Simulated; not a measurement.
# As3Sn4, a composed functional: a self-consistent calculation at fixed positions

Program: an electronic-structure code (development build), plane waves with its own PAW datasets. The cell is disordered. It was generated, and needn't be a real material.

## Input

Lengths are in Å, energies in eV and positions fractional. Keys for the starting density, mixing and convergence are left out.

```yaml
crystal:
  lattice:
    - [5.850912, 1.34821, -0.222531]
    - [-0.452102, 5.978758, 0.449142]
    - [-0.347767, 0.26341, 5.247438]
  atoms:
    - { symbol: As, position: [0.81877, 0.904603, 0.521798] }
    - { symbol: Sn, position: [0.755341, 0.443492, 0.395259] }
    - { symbol: Sn, position: [0.23252, 0.133972, 0.474906] }
    - { symbol: Sn, position: [0.35912, 0.412672, 0.976213] }
    - { symbol: Sn, position: [0.923788, 0.180653, 0.950358] }
    - { symbol: As, position: [0.233654, 0.640901, 0.429787] }
    - { symbol: As, position: [0.535226, 0.918688, 0.955423] }
kpoints:
  mp_grid: { grid: [3, 3, 4], shift: [0.0, 0.5, 0.0] }
magnetization:
  spin_polarized: false
scf:
  occupations: { method: fermi_dirac }
  lower_state_search: "off"
hamiltonian:
  pseudopotentials: { kind: paw }
  xc: { exchange: r2scan, correlation: pbesol }
basis:
  ecutwfc: 500
```

## Result

- Free energy: -38798.5186 eV per cell, -5542.6455 eV per atom (its zero depends on the PAW datasets)
- Energy extrapolated to zero smearing: -38798.4715 eV per cell
- Valence electrons: 101
- k-points at the start of the run: 19
- Spin: not polarised

Electrons near each atom are the smooth valence density's integral over a sphere (radii in Å: As 1.40, Sn 1.40). The spheres may overlap, only waves up to 11 Å⁻¹ are summed, and the values aren't ionic charges.

| Atom | Electrons |
|---|---|
| As 1 | 13.79 |
| Sn 2 | 12.09 |
| Sn 3 | 12.12 |
| Sn 4 | 12.09 |
| Sn 5 | 12.11 |
| As 6 | 13.85 |
| As 7 | 13.77 |

Long-wave Fourier components of the smooth valence density, as its integral over the cell times exp(-iG·r), in electrons:

| h k l | d, Å | Re | Im |
|---|---|---|---|
| 1 0 0 | 5.906 | -1.34 | -1.87 |
| 0 1 0 | 5.885 | 5.85 | -5.43 |
| 0 0 1 | 5.189 | -10.2 | -3.72 |
| 1 1 0 | 4.550 | 0.95 | 3.39 |
| 0 1 1 | 4.205 | 5.11 | -0.92 |
| 1 0 -1 | 4.133 | -13.4 | 2.77 |
| 1 -1 0 | 3.869 | 4.64 | 18.4 |
| 1 0 1 | 3.700 | -18.4 | -0.45 |
| 0 1 -1 | 3.640 | 1.80 | -23.7 |
| 1 1 1 | 3.466 | -6.71 | -8.42 |
| 1 -1 -1 | 3.386 | 3.95 | 14.1 |
| 1 1 -1 | 3.378 | -0.34 | 1.21 |
| 2 0 0 | 2.953 | -20.0 | 14.4 |
| 0 2 0 | 2.942 | 10.4 | 6.18 |

This state isn't known to be the ground state.
